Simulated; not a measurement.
# TlNd, PBE: a self-consistent calculation at fixed positions

Program: an electronic-structure code (development build), plane waves with its own PAW datasets. The cell is a known structure type with other elements put in, at an estimated volume. It was generated, and needn't be a real material.

## Input

Lengths are in Å, energies in eV and positions fractional. Keys for the starting density, mixing and convergence are left out.

```yaml
crystal:
  lattice:
    - [3.913037, 0.0, 0.0]
    - [0.0, 3.913037, 0.0]
    - [0.0, 0.0, 3.913037]
  atoms:
    - { symbol: Tl, position: [0.0, 0.0, 0.0] }
    - { symbol: Nd, position: [0.5, 0.5, 0.5] }
kpoints:
  mp_grid: { grid: [5, 5, 5], shift: [0.5, 0.5, 0.5] }
magnetization:
  spin_polarized: false
scf:
  occupations: { method: fermi_dirac }
  lower_state_search: "off"
hamiltonian:
  pseudopotentials: { kind: paw }
  xc: pbe
basis:
  ecutwfc: 420
```

## Result

- Free energy: -18774.2295 eV per cell, -9387.1147 eV per atom (its zero depends on the PAW datasets)
- Energy extrapolated to zero smearing: -18773.9025 eV per cell
- Valence electrons: 27
- k-points at the start of the run: 10
- Spin: not polarised

Electrons near each atom are the smooth valence density's integral over a sphere (radii in Å: Tl 1.40, Nd 1.40). The spheres may overlap, only waves up to 11 Å⁻¹ are summed, and the values aren't ionic charges.

| Atom | Electrons |
|---|---|
| Tl 1 | 11.38 |
| Nd 2 | 11.50 |

Long-wave Fourier components of the smooth valence density, as its integral over the cell times exp(-iG·r), in electrons:

| h k l | d, Å | Re | Im |
|---|---|---|---|
| 0 0 1 | 3.913 | 0.21 | 0.00 |
| 0 1 0 | 3.913 | 0.21 | 0.00 |
| 1 0 0 | 3.913 | 0.21 | 0.00 |
| 0 1 1 | 2.767 | 12.1 | 0.00 |
| 0 1 -1 | 2.767 | 12.1 | 0.00 |
| 1 0 1 | 2.767 | 12.1 | 0.00 |
| 1 0 -1 | 2.767 | 12.1 | 0.00 |
| 1 1 0 | 2.767 | 12.1 | 0.00 |
| 1 -1 0 | 2.767 | 12.1 | 0.00 |
| 1 1 1 | 2.259 | 0.34 | 0.00 |
| 1 1 -1 | 2.259 | 0.34 | 0.00 |
| 1 -1 1 | 2.259 | 0.34 | 0.00 |
| 1 -1 -1 | 2.259 | 0.34 | 0.00 |
| 0 0 2 | 1.956 | 6.66 | 0.00 |

This state isn't known to be the ground state.
